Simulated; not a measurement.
# La2Si4C4, LDA: a self-consistent calculation at fixed positions

Program: an electronic-structure code (development build), plane waves with its own PAW datasets. The cell is a slab in vacuum. It was generated, and needn't be a real material.

## Input

Lengths are in Å, energies in eV and positions fractional. Keys for the starting density, mixing and convergence are left out.

```yaml
crystal:
  lattice:
    - [4.290352, 0.0, 0.0]
    - [-0.107538, 5.936169, 0.0]
    - [0.0, 0.0, 16.270661]
  atoms:
    - { symbol: La, position: [0.036277, 0.027659, 0.281848] }
    - { symbol: La, position: [0.014487, 0.526453, 0.09652] }
    - { symbol: Si, position: [0.538408, 0.387825, 0.233961] }
    - { symbol: Si, position: [0.483148, 0.147669, 0.054838] }
    - { symbol: Si, position: [0.540873, 0.660704, 0.334226] }
    - { symbol: Si, position: [0.516113, 0.870432, 0.146345] }
    - { symbol: C, position: [0.514613, 0.176164, 0.155627] }
    - { symbol: C, position: [0.559386, 0.377222, 0.340423] }
    - { symbol: C, position: [0.489883, 0.828471, 0.029627] }
    - { symbol: C, position: [0.541222, 0.674748, 0.226999] }
kpoints:
  mp_grid: { grid: [4, 3, 1], shift: [0.5, 0.5, 0.0] }
magnetization:
  spin_polarized: false
scf:
  occupations: { method: fermi_dirac }
  lower_state_search: "off"
hamiltonian:
  pseudopotentials: { kind: paw }
  xc: lda
basis:
  ecutwfc: 420
```

## Result

- Free energy: -15550.5378 eV per cell, -1555.0538 eV per atom (its zero depends on the PAW datasets)
- Energy extrapolated to zero smearing: -15550.4586 eV per cell
- Valence electrons: 54
- k-points at the start of the run: 6
- Spin: not polarised

Electrons near each atom are the smooth valence density's integral over a sphere (radii in Å: La 1.40, Si 1.40, C 1.06). The spheres may overlap, only waves up to 11 Å⁻¹ are summed, and the values aren't ionic charges.

| Atom | Electrons |
|---|---|
| La 1 | 8.15 |
| La 2 | 8.18 |
| Si 3 | 5.09 |
| Si 4 | 4.26 |
| Si 5 | 4.43 |
| Si 6 | 4.70 |
| C 7 | 4.29 |
| C 8 | 3.96 |
| C 9 | 3.58 |
| C 10 | 4.33 |

Long-wave Fourier components of the smooth valence density, as its integral over the cell times exp(-iG·r), in electrons:

| h k l | d, Å | Re | Im |
|---|---|---|---|
| 0 0 1 | 16.271 | 15.4 | -38.9 |
| 0 0 2 | 8.135 | -11.5 | -10.6 |
| 0 1 0 | 5.936 | -0.98 | 0.94 |
| 0 1 1 | 5.577 | -1.47 | 2.68 |
| 0 1 -1 | 5.577 | -0.32 | 2.03 |
| 0 0 3 | 5.424 | 4.74 | -1.77 |
| 0 1 2 | 4.795 | -0.99 | 4.30 |
| 0 1 -2 | 4.795 | -3.53 | -0.06 |
| 1 0 0 | 4.290 | -8.47 | 1.12 |
| 1 0 1 | 4.148 | -0.80 | 4.20 |
| 1 0 -1 | 4.148 | -3.48 | -6.37 |
| 0 0 4 | 4.068 | -0.29 | -10.7 |
| 0 1 3 | 4.004 | 2.01 | 6.41 |
| 0 1 -3 | 4.004 | 1.56 | -4.82 |

This state isn't known to be the ground state.
